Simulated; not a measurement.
# Sc3Ag3In3, r2SCAN: a self-consistent calculation at fixed positions

Program: an electronic-structure code (development build), plane waves with its own PAW datasets. The cell is a known structure type with other elements put in, at an estimated volume, with no exact symmetry. It was generated, and needn't be a real material.

## Input

Lengths are in Å, energies in eV and positions fractional. Keys for the starting density, mixing and convergence are left out.

```yaml
crystal:
  lattice:
    - [3.44510771, 6.07469056, 0.06908227]
    - [-3.5352462, 6.12673204, -0.08122155]
    - [0.0920877, -0.00429445, 4.3378807]
  atoms:
    - { symbol: Sc, position: [0.536844, 0.44256, 0.479393] }
    - { symbol: Sc, position: [0.425495, 0.990666, 0.48027] }
    - { symbol: Sc, position: [0.991964, 0.592576, 0.461577] }
    - { symbol: Ag, position: [0.283519, 0.746238, 0.98832] }
    - { symbol: Ag, position: [0.743895, 0.01429, 0.044184] }
    - { symbol: Ag, position: [0.999914, 0.244606, 0.965164] }
    - { symbol: In, position: [0.648857, 0.691664, 0.970486] }
    - { symbol: In, position: [0.311154, 0.361628, 0.968215] }
    - { symbol: In, position: [0.982038, 0.947935, 0.528479] }
kpoints:
  mp_grid: { grid: [3, 3, 4], shift: [0.0, 0.0, 0.0] }
magnetization:
  spin_polarized: false
scf:
  occupations: { method: fermi_dirac }
  lower_state_search: "off"
hamiltonian:
  pseudopotentials: { kind: paw }
  xc: r2scan
basis:
  ecutwfc: 500
```

## Result

- Free energy: -46070.2678 eV per cell, -5118.9186 eV per atom (its zero depends on the PAW datasets)
- Energy extrapolated to zero smearing: -46070.1579 eV per cell
- Valence electrons: 129
- k-points at the start of the run: 19
- Spin: not polarised

Electrons near each atom are the smooth valence density's integral over a sphere (radii in Å: Sc 1.40, Ag 1.40, In 1.40). The spheres may overlap, only waves up to 11 Å⁻¹ are summed, and the values aren't ionic charges.

| Atom | Electrons |
|---|---|
| Sc 1 | 9.40 |
| Sc 2 | 9.38 |
| Sc 3 | 9.56 |
| Ag 4 | 18.39 |
| Ag 5 | 18.28 |
| Ag 6 | 18.11 |
| In 7 | 11.87 |
| In 8 | 11.79 |
| In 9 | 11.76 |

Long-wave Fourier components of the smooth valence density, as its integral over the cell times exp(-iG·r), in electrons:

| h k l | d, Å | Re | Im |
|---|---|---|---|
| 1 1 0 | 6.100 | 10.2 | 3.31 |
| 0 1 0 | 6.094 | 9.27 | 6.35 |
| 1 0 0 | 6.017 | 5.03 | -1.33 |
| 0 0 1 | 4.335 | 31.1 | 1.75 |
| 0 1 -1 | 3.598 | 0.67 | -1.44 |
| 1 0 1 | 3.579 | 4.73 | 1.96 |
| 1 1 -1 | 3.536 | -3.02 | -9.02 |
| 1 2 0 | 3.536 | 4.39 | 15.5 |
| 1 1 1 | 3.531 | 10.6 | -5.04 |
| 2 1 0 | 3.491 | -3.85 | -10.8 |
| 1 -1 0 | 3.487 | 3.70 | 23.3 |
| 0 1 1 | 3.470 | 4.06 | -6.48 |
| 1 0 -1 | 3.458 | -4.97 | -3.80 |
| 2 2 0 | 3.050 | -4.08 | 3.92 |

This state isn't known to be the ground state.
